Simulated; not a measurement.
# Bi8Fe2, a composed functional: a self-consistent calculation at fixed positions

Program: an electronic-structure code (development build), plane waves with its own PAW datasets. The cell is a known structure type with other elements put in, then strained and with its atoms displaced. It was generated, and needn't be a real material.

## Input

Lengths are in Å, energies in eV and positions fractional. Keys for the starting density, mixing and convergence are left out.

```yaml
crystal:
  lattice:
    - [3.661998, 6.327507, -0.108059]
    - [-3.633645, 6.311137, -0.175828]
    - [0.046611, -4.348469, 6.336425]
  atoms:
    - { symbol: Bi, position: [0.975811, 0.984151, 0.965397] }
    - { symbol: Bi, position: [0.494116, 0.51077, 0.517365] }
    - { symbol: Fe, position: [0.224746, 0.227443, 0.663552] }
    - { symbol: Fe, position: [0.730223, 0.728782, 0.165885] }
    - { symbol: Bi, position: [0.422591, 0.501068, 0.856135] }
    - { symbol: Bi, position: [0.979389, 0.383385, 0.862608] }
    - { symbol: Bi, position: [0.514548, 0.957286, 0.795908] }
    - { symbol: Bi, position: [0.417202, 0.057873, 0.349115] }
    - { symbol: Bi, position: [0.051533, 0.881295, 0.358284] }
    - { symbol: Bi, position: [0.896263, 0.422172, 0.35741] }
kpoints:
  mp_grid: { grid: [3, 3, 3], shift: [0.5, 0.5, 0.0] }
magnetization:
  spin_polarized: false
scf:
  occupations: { method: fermi_dirac, width: 0.066 }
  lower_state_search: "off"
hamiltonian:
  pseudopotentials: { kind: paw }
  xc:
    exchange: { pbe: { weight: 1.0, kappa: 0.484, mu: 0.1516 } }
    correlation: { pbe: { weight: 1.0, beta: 0.0571 } }
basis:
  ecutwfc: 420
```

## Result

- Free energy: -107096.8298 eV per cell, -10709.6830 eV per atom (its zero depends on the PAW datasets)
- Energy extrapolated to zero smearing: -107096.7728 eV per cell
- Valence electrons: 152
- k-points at the start of the run: 14
- Spin: not polarised

Electrons near each atom are the smooth valence density's integral over a sphere (radii in Å: Bi 1.40, Fe 1.40). The spheres may overlap, only waves up to 11 Å⁻¹ are summed, and the values aren't ionic charges.

| Atom | Electrons |
|---|---|
| Bi 1 | 12.84 |
| Bi 2 | 12.93 |
| Fe 3 | 16.31 |
| Fe 4 | 15.52 |
| Bi 5 | 12.90 |
| Bi 6 | 12.86 |
| Bi 7 | 13.03 |
| Bi 8 | 12.83 |
| Bi 9 | 12.87 |
| Bi 10 | 12.79 |

Long-wave Fourier components of the smooth valence density, as its integral over the cell times exp(-iG·r), in electrons:

| h k l | d, Å | Re | Im |
|---|---|---|---|
| 0 0 1 | 6.236 | -4.01 | 5.67 |
| 1 1 -1 | 6.065 | 2.66 | 5.38 |
| 1 0 0 | 5.985 | 0.22 | -4.18 |
| 0 1 0 | 5.905 | 0.20 | -4.66 |
| 0 1 -1 | 5.322 | -19.3 | 19.5 |
| 1 0 -1 | 5.258 | -12.0 | 29.4 |
| 1 1 0 | 5.130 | -18.7 | -18.4 |
| 1 1 -2 | 3.841 | 36.6 | -7.67 |
| 1 0 1 | 3.751 | 31.3 | 3.22 |
| 0 1 1 | 3.690 | 27.3 | 4.32 |
| 2 1 -1 | 3.654 | 18.8 | 5.90 |
| 1 -1 0 | 3.647 | 25.2 | -2.36 |
| 1 2 -1 | 3.638 | 23.9 | -1.90 |
| 0 1 -2 | 3.273 | -11.8 | -0.91 |

This state isn't known to be the ground state.
